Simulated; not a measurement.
# ScCl6, a composed functional: a self-consistent calculation at fixed positions

Program: an electronic-structure code (development build), plane waves with its own PAW datasets. The system is an isolated atom, molecule or cluster in a periodic box.

## Input

Lengths are in Å, energies in eV and positions fractional. Keys for the starting density, mixing and convergence are left out.

```yaml
crystal:
  lattice:
    - [12.585935, 0.0, 0.0]
    - [0.0, 12.05427, 0.0]
    - [0.0, 0.0, 12.3257]
  atoms:
    - { symbol: Sc, position: [0.497140633, 0.499348427, 0.504539375] }
    - { symbol: Cl, position: [0.430723184, 0.687438501, 0.399418542] }
    - { symbol: Cl, position: [0.299358023, 0.40911379, 0.487893845] }
    - { symbol: Cl, position: [0.565212979, 0.312561499, 0.604744342] }
    - { symbol: Cl, position: [0.700641977, 0.587869732, 0.517956104] }
    - { symbol: Cl, position: [0.447715002, 0.592757455, 0.694321573] }
    - { symbol: Cl, position: [0.550232936, 0.403342373, 0.305678427] }
kpoints:
  mp_grid: { grid: [1, 1, 1], shift: [0.0, 0.0, 0.0] }
magnetization:
  spin_polarized: true
scf:
  occupations: { method: gaussian, width: 0.1769 }
hamiltonian:
  pseudopotentials: { kind: paw }
  xc: { exchange: r2scan, correlation: pbe }
basis:
  ecutwfc: 500
```

## Result

- Free energy: -8646.4791 eV per cell, -1235.2113 eV per atom (its zero depends on the PAW datasets)
- Energy extrapolated to zero smearing: -8646.3943 eV per cell
- Valence electrons: 53
- k-points at the start of the run: 1
- Spin: collinear
- Total spin moment of the cell: about 3.0 μB

Electrons near each atom are the smooth valence density's integral over a sphere (radii in Å: Sc 1.40, Cl 1.28). The spheres may overlap, only waves up to 11 Å⁻¹ are summed, and the values aren't ionic charges. The spin moments are the program's own, from other spheres that don't overlap.

| Atom | Electrons | Spin moment, μB |
|---|---|---|
| Sc 1 | 9.02 | -0.07 |
| Cl 2 | 6.03 | 0.41 |
| Cl 3 | 6.01 | 0.45 |
| Cl 4 | 6.03 | 0.39 |
| Cl 5 | 5.99 | 0.49 |
| Cl 6 | 6.03 | 0.40 |
| Cl 7 | 5.99 | 0.51 |

Long-wave Fourier components of the smooth valence density, as its integral over the cell times exp(-iG·r), in electrons:

| h k l | d, Å | Re | Im |
|---|---|---|---|
| 1 0 0 | 12.586 | -39.5 | -0.45 |
| 0 0 1 | 12.326 | -39.0 | 0.70 |
| 0 1 0 | 12.054 | -37.9 | -0.28 |
| 1 0 1 | 8.806 | 26.9 | -0.12 |
| 1 0 -1 | 8.806 | 27.9 | 0.92 |
| 1 1 0 | 8.706 | 28.4 | 0.55 |
| 1 -1 0 | 8.706 | 27.1 | 0.01 |
| 0 1 1 | 8.618 | 27.9 | -0.54 |
| 0 1 -1 | 8.618 | 28.5 | 0.74 |
| 1 1 1 | 7.111 | -18.5 | 0.03 |
| 1 1 -1 | 7.111 | -16.7 | -0.65 |
| 1 -1 1 | 7.111 | -22.1 | 0.45 |
| 1 -1 -1 | 7.111 | -20.0 | -0.75 |
| 2 0 0 | 6.293 | 16.8 | 0.68 |

This state isn't known to be the ground state.
